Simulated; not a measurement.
# Ta2O9CaBa3, a composed functional: a self-consistent calculation at fixed positions

Program: an electronic-structure code (development build), plane waves with its own PAW datasets. The cell is a known structure type with other elements put in, at an estimated volume, with no exact symmetry. It was generated, and needn't be a real material.

## Input

Lengths are in Å, energies in eV and positions fractional. Keys for the starting density, mixing and convergence are left out.

```yaml
crystal:
  lattice:
    - [2.92114206, 5.0668387, -0.01688678]
    - [-2.92585319, 5.06955883, -0.00428011]
    - [-0.01582733, -0.01534292, 7.31858529]
  atoms:
    - { symbol: Ta, position: [0.359642, 0.33374, 0.160447] }
    - { symbol: Ta, position: [0.669313, 0.681835, 0.838536] }
    - { symbol: O, position: [0.116873, 0.701962, 0.327587] }
    - { symbol: O, position: [0.139371, 0.193078, 0.311878] }
    - { symbol: O, position: [0.662913, 0.152465, 0.316091] }
    - { symbol: O, position: [0.864146, 0.347787, 0.669437] }
    - { symbol: O, position: [0.329197, 0.862857, 0.662282] }
    - { symbol: O, position: [0.862806, 0.819716, 0.686967] }
    - { symbol: Ca, position: [0.016189, 0.003521, 0.514478] }
    - { symbol: Ba, position: [0.976191, 0.005236, 0.983733] }
    - { symbol: O, position: [0.490238, 0.52743, 0.026405] }
    - { symbol: O, position: [0.002623, 0.521306, 0.005461] }
    - { symbol: O, position: [0.516523, 0.006811, 0.002853] }
    - { symbol: Ba, position: [0.378266, 0.309636, 0.661552] }
    - { symbol: Ba, position: [0.670993, 0.656221, 0.328032] }
kpoints:
  mp_grid: { grid: [4, 4, 3], shift: [0.0, 0.0, 0.0] }
magnetization:
  spin_polarized: false
scf:
  occupations: { method: cold, width: 0.1696 }
  lower_state_search: "off"
hamiltonian:
  pseudopotentials: { kind: paw }
  xc: { exchange: r2scan, correlation: pbe }
basis:
  ecutwfc: 500
```

## Result

- Free energy: -44737.5271 eV per cell, -2982.5018 eV per atom (its zero depends on the PAW datasets)
- Energy extrapolated to zero smearing: -44737.5271 eV per cell
- Valence electrons: 120
- k-points at the start of the run: 26
- Spin: not polarised

Electrons near each atom are the smooth valence density's integral over a sphere (radii in Å: Ta 1.40, O 0.95, Ca 1.40, Ba 1.40). The spheres may overlap, only waves up to 11 Å⁻¹ are summed, and the values aren't ionic charges.

| Atom | Electrons |
|---|---|
| Ta 1 | 11.58 |
| Ta 2 | 11.27 |
| O 3 | 5.68 |
| O 4 | 5.69 |
| O 5 | 5.77 |
| O 6 | 5.72 |
| O 7 | 5.76 |
| O 8 | 5.75 |
| Ca 9 | 9.47 |
| Ba 10 | 7.41 |
| O 11 | 5.82 |
| O 12 | 5.76 |
| O 13 | 5.82 |
| Ba 14 | 7.36 |
| Ba 15 | 7.38 |

Long-wave Fourier components of the smooth valence density, as its integral over the cell times exp(-iG·r), in electrons:

| h k l | d, Å | Re | Im |
|---|---|---|---|
| 0 0 1 | 7.319 | 4.78 | -0.46 |
| 1 1 0 | 5.068 | -2.98 | 2.09 |
| 0 1 0 | 5.067 | 0.43 | 1.18 |
| 1 0 0 | 5.063 | -0.09 | 2.70 |
| 1 0 -1 | 4.175 | -1.66 | 0.26 |
| 1 1 -1 | 4.175 | -23.4 | 5.05 |
| 0 1 1 | 4.169 | -23.4 | 4.43 |
| 0 1 -1 | 4.163 | 1.68 | -1.61 |
| 1 1 1 | 4.159 | 2.19 | 2.09 |
| 1 0 1 | 4.152 | -23.1 | 4.16 |
| 0 0 2 | 3.659 | -4.17 | -3.63 |
| 1 0 -2 | 2.974 | 14.8 | -4.88 |
| 1 1 -2 | 2.973 | 1.03 | 2.24 |
| 0 1 2 | 2.969 | -4.55 | 2.63 |

This state isn't known to be the ground state.
